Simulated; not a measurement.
# BiSr3O, HSE06 with spin-orbit coupling: a self-consistent calculation at fixed positions

Program: an electronic-structure code (development build), plane waves with its own PAW datasets. The cell is a known structure type with other elements put in, then strained and with its atoms displaced. It was generated, and needn't be a real material.

## Input

Lengths are in Å, energies in eV and positions fractional. Keys for the starting density, mixing and convergence are left out.

```yaml
crystal:
  lattice:
    - [5.233996, -0.009144, -0.136657]
    - [-0.009144, 5.151878, 0.033852]
    - [-0.136657, 0.033852, 5.129481]
  atoms:
    - { symbol: Bi, position: [0.453325, 0.477933, 0.459986] }
    - { symbol: Sr, position: [0.498165, 0.96796, 0.005897] }
    - { symbol: Sr, position: [0.047356, 0.461353, 0.00712] }
    - { symbol: Sr, position: [0.99604, 0.064488, 0.483294] }
    - { symbol: O, position: [0.956842, 0.99703, 0.010368] }
kpoints:
  mp_grid: { grid: [2, 2, 2], shift: [0, 0, 0] }
magnetization:
  noncollinear: true
  spin_orbit: true
scf:
  occupations: { method: cold, width: 0.0668 }
hamiltonian:
  pseudopotentials: { kind: paw_fr }
  xc: hse06
basis:
  ecutwfc: 420
```

## Result

The hybrid ran on the mesh above. Its free energy and density were then corrected to a 4×4×4 mesh, by adding the change that a PBE run showed between the two meshes.

- Free energy: -23621.7765 eV per cell, -4724.3553 eV per atom (its zero depends on the PAW datasets)
- Valence electrons: 51
- k-points at the start of the run: 8
- Spin: spinor wavefunctions, with every site's spin moment under 0.01 μB

Electrons near each atom are the smooth valence density's integral over a sphere (radii in Å: Bi 1.40, Sr 1.40, O 0.95). The spheres may overlap, only waves up to 11 Å⁻¹ are summed, and the values aren't ionic charges.

| Atom | Electrons |
|---|---|
| Bi 1 | 13.05 |
| Sr 2 | 8.09 |
| Sr 3 | 8.13 |
| Sr 4 | 8.11 |
| O 5 | 5.66 |

Long-wave Fourier components of the smooth valence density, as its integral over the cell times exp(-iG·r), in electrons:

| h k l | d, Å | Re | Im |
|---|---|---|---|
| 1 0 0 | 5.229 | 0.82 | -4.04 |
| 0 1 0 | 5.152 | 0.45 | -4.73 |
| 0 0 1 | 5.124 | 1.24 | -4.73 |
| 1 0 -1 | 3.760 | 8.75 | 0.90 |
| 1 -1 0 | 3.675 | 9.23 | 9.15 |
| 1 1 0 | 3.664 | 7.68 | 2.53 |
| 0 1 1 | 3.657 | 8.62 | 4.88 |
| 0 1 -1 | 3.609 | 9.72 | 1.81 |
| 1 0 1 | 3.567 | 7.18 | 3.50 |
| 1 -1 -1 | 3.054 | -16.8 | 3.71 |
| 1 1 -1 | 3.020 | -16.7 | 1.26 |
| 1 1 1 | 2.942 | -14.7 | -2.95 |
| 1 -1 1 | 2.923 | -14.4 | -0.97 |
| 2 0 0 | 2.614 | 20.1 | 4.00 |

This state isn't known to be the ground state.
